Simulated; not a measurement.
# Ba4Sb4Zn2, a composed functional: a self-consistent calculation at fixed positions

Program: an electronic-structure code (development build), plane waves with its own PAW datasets. The cell is a slab in vacuum. It was generated, and needn't be a real material.

## Input

Lengths are in Å, energies in eV and positions fractional. Keys for the starting density, mixing and convergence are left out.

```yaml
crystal:
  lattice:
    - [8.515094, 0.0, 0.0]
    - [2.741098, 8.22086, 0.0]
    - [0.0, 0.0, 20.52070689]
  atoms:
    - { symbol: Ba, position: [0.4673, 0.287678, 0.58578425] }
    - { symbol: Ba, position: [0.013146, 0.246878, 0.42586861] }
    - { symbol: Ba, position: [0.043753, 0.705958, 0.54640303] }
    - { symbol: Ba, position: [0.492314, 0.80765, 0.46018553] }
    - { symbol: Sb, position: [0.167851, 0.036565, 0.56387709] }
    - { symbol: Sb, position: [0.244876, 0.537961, 0.41421575] }
    - { symbol: Sb, position: [0.756246, 0.482418, 0.55353761] }
    - { symbol: Sb, position: [0.740431, 0.046313, 0.45426658] }
    - { symbol: Zn, position: [0.914391, 0.135729, 0.5513249] }
    - { symbol: Zn, position: [0.658149, 0.399258, 0.45252797] }
kpoints:
  mp_grid: { grid: [3, 3, 1], shift: [0.5, 0.0, 0.0] }
magnetization:
  spin_polarized: false
scf:
  occupations: { method: fermi_dirac, width: 0.1298 }
  lower_state_search: "off"
hamiltonian:
  pseudopotentials: { kind: paw }
  xc:
    exchange: { pbe: { weight: 1.0, kappa: 0.73, mu: 0.2126 } }
    correlation: pbe
efield:
  axis: 3
  dipole_correction: true
basis:
  ecutwfc: 420
```

## Result

- Free energy: -56302.5420 eV per cell, -5630.2542 eV per atom (its zero depends on the PAW datasets)
- Energy extrapolated to zero smearing: -56302.4133 eV per cell
- Valence electrons: 124
- k-points at the start of the run: 5
- Spin: not polarised

Electrons near each atom are the smooth valence density's integral over a sphere (radii in Å: Ba 1.40, Sb 1.40, Zn 1.40). The spheres may overlap, only waves up to 11 Å⁻¹ are summed, and the values aren't ionic charges.

| Atom | Electrons |
|---|---|
| Ba 1 | 7.32 |
| Ba 2 | 7.40 |
| Ba 3 | 7.36 |
| Ba 4 | 7.33 |
| Sb 5 | 13.49 |
| Sb 6 | 13.00 |
| Sb 7 | 13.21 |
| Sb 8 | 13.12 |
| Zn 9 | 11.74 |
| Zn 10 | 11.22 |

Long-wave Fourier components of the smooth valence density, as its integral over the cell times exp(-iG·r), in electrons:

| h k l | d, Å | Re | Im |
|---|---|---|---|
| 0 0 1 | 20.521 | -113 | 0.09 |
| 0 0 2 | 10.260 | 83.7 | -0.57 |
| 0 1 0 | 8.221 | -3.28 | -21.1 |
| 1 0 0 | 8.078 | 10.5 | 12.0 |
| 0 1 1 | 7.631 | 4.92 | 25.6 |
| 0 1 -1 | 7.631 | -1.14 | 12.1 |
| 1 0 1 | 7.516 | -10.8 | -8.77 |
| 1 0 -1 | 7.516 | -8.66 | -17.6 |
| 1 1 0 | 6.968 | 29.1 | -7.02 |
| 0 0 3 | 6.840 | -45.4 | 1.59 |
| 1 1 1 | 6.598 | -17.8 | 8.23 |
| 1 1 -1 | 6.598 | -36.1 | 6.93 |
| 0 1 2 | 6.416 | -3.30 | -23.8 |
| 0 1 -2 | 6.416 | 6.41 | -1.71 |

This state isn't known to be the ground state.
